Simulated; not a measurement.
# LaH4, a composed functional: a self-consistent calculation at fixed positions

Program: an electronic-structure code (development build), plane waves with its own PAW datasets. The system is an isolated atom, molecule or cluster in a periodic box.

## Input

Lengths are in Å, energies in eV and positions fractional. Keys for the starting density, mixing and convergence are left out.

```yaml
crystal:
  lattice:
    - [14.491763, 0.0, 0.0]
    - [0.0, 13.769033, 0.0]
    - [0.0, 0.0, 14.752117]
  atoms:
    - { symbol: La, position: [0.494531512, 0.503467852, 0.499005443] }
    - { symbol: H, position: [0.615333916, 0.42512268, 0.57198047] }
    - { symbol: H, position: [0.520439367, 0.404857026, 0.37787727] }
    - { symbol: H, position: [0.384666084, 0.574658522, 0.424571616] }
    - { symbol: H, position: [0.475879403, 0.595142974, 0.62212273] }
kpoints:
  mp_grid: { grid: [1, 1, 1], shift: [0, 0, 0] }
magnetization:
  spin_polarized: false
scf:
  occupations: { method: fermi_dirac, width: 0.0231 }
hamiltonian:
  pseudopotentials: { kind: paw }
  xc: { exchange: pbesol, correlation: pbesol, exx: { coeff: 0.425 } }
total_charge: 1
basis:
  ecutwfc: 420
```

## Result

- Free energy: -6259.8269 eV per cell, -1251.9654 eV per atom (its zero depends on the PAW datasets)
- Valence electrons: 14
- k-points at the start of the run: 1
- Spin: not polarised

Electrons near each atom are the smooth valence density's integral over a sphere (radii in Å: La 1.40, H 0.66). The spheres may overlap, only waves up to 11 Å⁻¹ are summed, and the values aren't ionic charges.

| Atom | Electrons |
|---|---|
| La 1 | 8.04 |
| H 2 | 0.50 |
| H 3 | 0.51 |
| H 4 | 0.55 |
| H 5 | 0.53 |

Long-wave Fourier components of the smooth valence density, as its integral over the cell times exp(-iG·r), in electrons:

| h k l | d, Å | Re | Im |
|---|---|---|---|
| 0 0 1 | 14.752 | -12.7 | -0.09 |
| 1 0 0 | 14.492 | -13.0 | -0.36 |
| 0 1 0 | 13.769 | -12.9 | 0.22 |
| 1 0 1 | 10.338 | 11.4 | 0.40 |
| 1 0 -1 | 10.338 | 12.2 | 0.26 |
| 0 1 1 | 10.066 | 11.3 | -0.12 |
| 0 1 -1 | 10.066 | 12.2 | -0.28 |
| 1 1 0 | 9.982 | 12.8 | 0.14 |
| 1 -1 0 | 9.982 | 11.1 | 0.54 |
| 1 1 1 | 8.267 | -10.8 | -0.20 |
| 1 1 -1 | 8.267 | -12.6 | -0.05 |
| 1 -1 1 | 8.267 | -10.3 | -0.56 |
| 1 -1 -1 | 8.267 | -10.1 | -0.43 |
| 0 0 2 | 7.376 | 9.56 | 0.15 |

This state isn't known to be the ground state.
